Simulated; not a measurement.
# SmH5, a composed functional: a self-consistent calculation at fixed positions

Program: an electronic-structure code (development build), plane waves with its own PAW datasets. The cell is a known structure type with other elements put in, at an estimated volume. It was generated, and needn't be a real material.

## Input

Lengths are in Å, energies in eV and positions fractional. Keys for the starting density, mixing and convergence are left out.

```yaml
crystal:
  lattice:
    - [4.450069, 0.0, 0.0]
    - [-2.225034, 3.853876, 0.0]
    - [0.0, 0.0, 3.723344]
  atoms:
    - { symbol: Sm, position: [0.0, 0.0, 0.0] }
    - { symbol: H, position: [0.3333, 0.6667, 0.0] }
    - { symbol: H, position: [0.6666, 0.3333, 0.0] }
    - { symbol: H, position: [0.5, 0.0, 0.5] }
    - { symbol: H, position: [0.5, 0.5, 0.5] }
    - { symbol: H, position: [0.0, 0.5, 0.5] }
kpoints:
  mp_grid: { grid: [5, 5, 5], shift: [0.0, 0.0, 0.0] }
magnetization:
  spin_polarized: false
scf:
  occupations: { method: fermi_dirac, width: 0.0389 }
  lower_state_search: standard
hamiltonian:
  pseudopotentials: { kind: paw }
  xc: { exchange: r2scan, correlation: pbe }
basis:
  ecutwfc: 500
```

## Result

- Free energy: -8328.2073 eV per cell, -1388.0345 eV per atom (its zero depends on the PAW datasets)
- Energy extrapolated to zero smearing: -8328.1919 eV per cell
- Valence electrons: 21
- k-points at the start of the run: 63 (the crystal's symmetry wasn't imposed)
- Spin: not polarised

Electrons near each atom are the smooth valence density's integral over a sphere (radii in Å: Sm 1.40, H 0.66). The spheres may overlap, only waves up to 11 Å⁻¹ are summed, and the values aren't ionic charges.

| Atom | Electrons |
|---|---|
| Sm 1 | 13.47 |
| H 2 | 0.55 |
| H 3 | 0.55 |
| H 4 | 0.49 |
| H 5 | 0.49 |
| H 6 | 0.49 |

Long-wave Fourier components of the smooth valence density, as its integral over the cell times exp(-iG·r), in electrons:

| h k l | d, Å | Re | Im |
|---|---|---|---|
| 0 1 0 | 3.854 | 8.86 | 0.00 |
| 1 0 0 | 3.854 | 8.86 | 0.00 |
| 1 -1 0 | 3.854 | 8.86 | 0.00 |
| 0 0 1 | 3.723 | 9.62 | 0.00 |
| 0 1 1 | 2.678 | 7.67 | 0.00 |
| 0 1 -1 | 2.678 | 7.66 | 0.00 |
| 1 0 1 | 2.678 | 7.66 | 0.00 |
| 1 0 -1 | 2.678 | 7.67 | 0.00 |
| 1 -1 1 | 2.678 | 7.66 | 0.00 |
| 1 -1 -1 | 2.678 | 7.66 | 0.00 |
| 1 1 0 | 2.225 | 6.63 | 0.00 |
| 1 -2 0 | 2.225 | 6.63 | 0.00 |
| 2 -1 0 | 2.225 | 6.63 | 0.00 |
| 0 2 0 | 1.927 | 5.44 | 0.00 |

This state isn't known to be the ground state.
